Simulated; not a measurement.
# SePb, PBE: a self-consistent calculation at fixed positions

Program: an electronic-structure code (development build), plane waves with its own PAW datasets. The cell is a crystal's, with a point defect. It was generated, and needn't be a real material.

## Input

Lengths are in Å, energies in eV and positions fractional. Keys for the starting density, mixing and convergence are left out.

```yaml
crystal:
  lattice:
    - [-0.003722, 3.114538, 3.121616]
    - [3.112154, 0.000923, 3.116971]
    - [3.112739, 3.110479, 0.000338]
  atoms:
    - { symbol: Se, position: [0.984803, 0.014991, 0.995419] }
    - { symbol: Pb, position: [0.502214, 0.512979, 0.473312] }
kpoints:
  mp_grid: { grid: [5, 5, 5], shift: [0.0, 0.0, 0.0] }
magnetization:
  spin_polarized: false
scf:
  occupations: { method: fermi_dirac }
  lower_state_search: "off"
hamiltonian:
  pseudopotentials: { kind: paw }
  xc: pbe
basis:
  ecutwfc: 420
```

## Result

- Free energy: -17376.6316 eV per cell, -8688.3158 eV per atom (its zero depends on the PAW datasets)
- Energy extrapolated to zero smearing: -17376.6313 eV per cell
- Valence electrons: 30
- k-points at the start of the run: 63
- Spin: not polarised

Electrons near each atom are the smooth valence density's integral over a sphere (radii in Å: Se 1.40, Pb 1.40). The spheres may overlap, only waves up to 11 Å⁻¹ are summed, and the values aren't ionic charges.

| Atom | Electrons |
|---|---|
| Se 1 | 14.94 |
| Pb 2 | 11.85 |

Long-wave Fourier components of the smooth valence density, as its integral over the cell times exp(-iG·r), in electrons:

| h k l | d, Å | Re | Im |
|---|---|---|---|
| 1 0 0 | 3.602 | 3.32 | 1.28 |
| 1 1 1 | 3.596 | 3.39 | -0.27 |
| 0 0 1 | 3.596 | 3.49 | -1.11 |
| 0 1 0 | 3.595 | 3.35 | -0.43 |
| 1 1 0 | 3.119 | 18.9 | -0.71 |
| 0 1 1 | 3.114 | 18.8 | -0.08 |
| 1 0 1 | 3.112 | 18.7 | 2.56 |
| 1 0 -1 | 2.205 | 13.5 | -0.34 |
| 2 1 1 | 2.205 | 13.5 | 1.36 |
| 1 -1 0 | 2.203 | 13.4 | 1.95 |
| 1 2 1 | 2.202 | 13.5 | -0.59 |
| 0 1 -1 | 2.201 | 13.3 | -2.28 |
| 1 1 2 | 2.200 | 13.4 | 1.69 |
| 2 1 0 | 1.882 | 3.41 | 1.12 |

This state isn't known to be the ground state.
